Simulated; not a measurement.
# Cs2PdCl6Br, r2SCAN: a self-consistent calculation at fixed positions

Program: an electronic-structure code (development build), plane waves with its own PAW datasets. The cell is a crystal's, with a point defect. It was generated, and needn't be a real material.

## Input

Lengths are in Å, energies in eV and positions fractional. Keys for the starting density, mixing and convergence are left out.

```yaml
crystal:
  lattice:
    - [-0.037922, 5.247352, 5.354665]
    - [5.273868, 0.012534, 5.304208]
    - [5.349951, 5.272978, -0.063548]
  atoms:
    - { symbol: Cs, position: [0.235587, 0.294817, 0.22844] }
    - { symbol: Cs, position: [0.763618, 0.760874, 0.763545] }
    - { symbol: Pd, position: [0.025136, 0.995509, 0.961252], spin: 1.0 }
    - { symbol: Cl, position: [0.751098, 0.231094, 0.217732] }
    - { symbol: Cl, position: [0.269707, 0.773821, 0.184224] }
    - { symbol: Cl, position: [0.20304, 0.76673, 0.760707] }
    - { symbol: Cl, position: [0.761715, 0.207574, 0.76631] }
    - { symbol: Cl, position: [0.24787, 0.228636, 0.727854] }
    - { symbol: Cl, position: [0.796171, 0.708457, 0.203213] }
    - { symbol: Br, position: [0.524359, 0.517837, 0.393752] }
kpoints:
  mp_grid: { grid: [3, 3, 3], shift: [0.5, 0.5, 0.5] }
magnetization:
  spin_polarized: true
scf:
  occupations: { method: fermi_dirac }
hamiltonian:
  pseudopotentials: { kind: paw }
  xc: r2scan
basis:
  ecutwfc: 500
```

## Result

- Free energy: -27661.8498 eV per cell, -2766.1850 eV per atom (its zero depends on the PAW datasets)
- Energy extrapolated to zero smearing: -27661.7944 eV per cell
- Valence electrons: 85
- k-points at the start of the run: 14
- Spin: collinear
- Total spin moment of the cell: about -0.8 μB

Electrons near each atom are the smooth valence density's integral over a sphere (radii in Å: Cs 1.40, Pd 1.40, Cl 1.28, Br 1.40). The spheres may overlap, only waves up to 11 Å⁻¹ are summed, and the values aren't ionic charges. The spin moments are the program's own, from other spheres that don't overlap.

| Atom | Electrons | Spin moment, μB |
|---|---|---|
| Cs 1 | 6.68 | 0.00 |
| Cs 2 | 6.69 | 0.00 |
| Pd 3 | 17.14 | 0.18 |
| Cl 4 | 6.15 | -0.13 |
| Cl 5 | 6.20 | -0.08 |
| Cl 6 | 6.23 | -0.01 |
| Cl 7 | 6.19 | -0.01 |
| Cl 8 | 6.16 | 0.01 |
| Cl 9 | 6.15 | -0.11 |
| Br 10 | 5.93 | -0.41 |

Long-wave Fourier components of the smooth valence density, as its integral over the cell times exp(-iG·r), in electrons:

| h k l | d, Å | Re | Im |
|---|---|---|---|
| 0 0 1 | 6.200 | 18.1 | 1.45 |
| 1 0 0 | 6.160 | 14.7 | -1.61 |
| 1 1 1 | 6.103 | 11.1 | 0.24 |
| 0 1 0 | 6.084 | 12.1 | 1.22 |
| 1 1 0 | 5.360 | 19.1 | -0.63 |
| 0 1 1 | 5.330 | 17.5 | 14.7 |
| 1 0 1 | 5.254 | 19.1 | 6.09 |
| 1 0 -1 | 3.820 | 15.1 | -8.03 |
| 0 1 -1 | 3.756 | 15.8 | -6.78 |
| 1 1 2 | 3.755 | 13.7 | 6.37 |
| 2 1 1 | 3.748 | 15.8 | 0.92 |
| 1 2 1 | 3.740 | 17.0 | -4.32 |
| 1 -1 0 | 3.728 | 15.9 | -3.81 |
| 1 1 -1 | 3.248 | 12.2 | -2.18 |

This state isn't known to be the ground state.
